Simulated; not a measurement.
# Sc2Zn6, PBE: a self-consistent calculation at fixed positions

Program: an electronic-structure code (development build), plane waves with its own PAW datasets. The cell is a known structure type with other elements put in, then strained and with its atoms displaced. It was generated, and needn't be a real material.

## Input

Lengths are in Å, energies in eV and positions fractional. Keys for the starting density, mixing and convergence are left out.

```yaml
crystal:
  lattice:
    - [2.917239, 4.990395, -0.138813]
    - [-2.670882, 4.848161, 0.060682]
    - [-0.152946, -0.034584, 4.273377]
  atoms:
    - { symbol: Sc, position: [0.326922, 0.34152, 0.246155] }
    - { symbol: Sc, position: [0.663174, 0.68231, 0.747959] }
    - { symbol: Zn, position: [0.827167, 0.834648, 0.24605] }
    - { symbol: Zn, position: [0.169865, 0.662597, 0.757346] }
    - { symbol: Zn, position: [0.331713, 0.828419, 0.251872] }
    - { symbol: Zn, position: [0.169146, 0.168743, 0.754357] }
    - { symbol: Zn, position: [0.836024, 0.333859, 0.247508] }
    - { symbol: Zn, position: [0.664204, 0.169405, 0.764172] }
kpoints:
  mp_grid: { grid: [4, 4, 4], shift: [0.0, 0.0, 0.5] }
magnetization:
  spin_polarized: false
scf:
  occupations: { method: fermi_dirac }
  lower_state_search: "off"
hamiltonian:
  pseudopotentials: { kind: paw }
  xc: pbe
basis:
  ecutwfc: 420
```

## Result

- Free energy: -24187.3221 eV per cell, -3023.4153 eV per atom (its zero depends on the PAW datasets)
- Energy extrapolated to zero smearing: -24187.2474 eV per cell
- Valence electrons: 94
- k-points at the start of the run: 32
- Spin: not polarised

Electrons near each atom are the smooth valence density's integral over a sphere (radii in Å: Sc 1.40, Zn 1.40). The spheres may overlap, only waves up to 11 Å⁻¹ are summed, and the values aren't ionic charges.

| Atom | Electrons |
|---|---|
| Sc 1 | 9.84 |
| Sc 2 | 9.83 |
| Zn 3 | 11.51 |
| Zn 4 | 11.52 |
| Zn 5 | 11.53 |
| Zn 6 | 11.50 |
| Zn 7 | 11.48 |
| Zn 8 | 11.52 |

Long-wave Fourier components of the smooth valence density, as its integral over the cell times exp(-iG·r), in electrons:

| h k l | d, Å | Re | Im |
|---|---|---|---|
| 1 0 0 | 4.954 | 1.16 | -0.48 |
| 1 1 0 | 4.914 | 0.74 | 0.53 |
| 0 1 0 | 4.747 | 1.29 | 0.46 |
| 0 0 1 | 4.265 | 1.99 | -0.05 |
| 1 0 -1 | 3.350 | -3.56 | 0.96 |
| 0 1 1 | 3.261 | 3.94 | -0.13 |
| 1 1 -1 | 3.243 | 4.23 | 1.90 |
| 1 1 1 | 3.200 | -3.60 | 0.50 |
| 1 0 1 | 3.126 | 3.90 | -0.35 |
| 0 1 -1 | 3.091 | -3.60 | -1.40 |
| 2 1 0 | 2.888 | -4.29 | -1.33 |
| 1 -1 0 | 2.786 | -4.46 | 2.01 |
| 1 2 0 | 2.765 | -4.53 | -0.87 |
| 2 0 0 | 2.477 | -28.5 | -0.43 |

This state isn't known to be the ground state.
